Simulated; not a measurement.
# MoOs2, PBE: a self-consistent calculation at fixed positions

Program: an electronic-structure code (development build), plane waves with its own PAW datasets. The cell is a known structure type with other elements put in, at an estimated volume. It was generated, and needn't be a real material.

## Input

Lengths are in Å, energies in eV and positions fractional. Keys for the starting density, mixing and convergence are left out.

```yaml
crystal:
  lattice:
    - [0.0, 2.60668499, 2.60668499]
    - [2.60668499, 0.0, 2.60668499]
    - [2.60668499, 2.60668499, 0.0]
  atoms:
    - { symbol: Mo, position: [0.0, 0.0, 0.0], spin: 2, spin_axis: [1.0, 0.0, 0.0] }
    - { symbol: Os, position: [0.25, 0.25, 0.25], spin: 2, spin_axis: [1.0, 0.0, 0.0] }
    - { symbol: Os, position: [0.75, 0.75, 0.75], spin: 2, spin_axis: [1.0, 0.0, 0.0] }
kpoints:
  mp_grid: { grid: [6, 6, 6], shift: [0.0, 0.0, 0.0] }
magnetization:
  noncollinear: true
  spin_orbit: false
  spin_spiral: { q: [0.427, -0.194, -0.457] }
scf:
  occupations: { method: fermi_dirac }
hamiltonian:
  pseudopotentials: { kind: paw }
  xc: pbe
basis:
  ecutwfc: 420
```

## Result

- Free energy: -27714.3880 eV per cell, -9238.1293 eV per atom (its zero depends on the PAW datasets)
- Energy extrapolated to zero smearing: -27714.3497 eV per cell
- Valence electrons: 46
- k-points at the start of the run: 112
- Spin: spinor wavefunctions, with every site's spin moment under 0.01 μB

Electrons near each atom are the smooth valence density's integral over a sphere (radii in Å: Mo 1.40, Os 1.40). The spheres may overlap, only waves up to 11 Å⁻¹ are summed, and the values aren't ionic charges.

| Atom | Electrons |
|---|---|
| Mo 1 | 15.48 |
| Os 2 | 16.50 |
| Os 3 | 16.50 |

Long-wave Fourier components of the smooth valence density, as its integral over the cell times exp(-iG·r), in electrons:

| h k l | d, Å | Re | Im |
|---|---|---|---|
| 0 0 1 | 3.010 | 7.86 | 0.00 |
| 0 1 0 | 3.010 | 7.86 | 0.00 |
| 1 0 0 | 3.010 | 7.86 | 0.00 |
| 1 1 1 | 3.010 | 7.86 | 0.00 |
| 0 1 1 | 2.607 | -8.93 | 0.00 |
| 1 0 1 | 2.607 | -8.94 | 0.00 |
| 1 1 0 | 2.607 | -8.93 | 0.00 |
| 0 1 -1 | 1.843 | 12.4 | 0.00 |
| 1 0 -1 | 1.843 | 12.4 | 0.00 |
| 1 1 2 | 1.843 | 12.4 | 0.00 |
| 1 2 1 | 1.843 | 12.4 | 0.00 |
| 1 -1 0 | 1.843 | 12.4 | 0.00 |
| 2 1 1 | 1.843 | 12.4 | 0.00 |
| 0 1 2 | 1.572 | 2.42 | 0.00 |

This state isn't known to be the ground state.
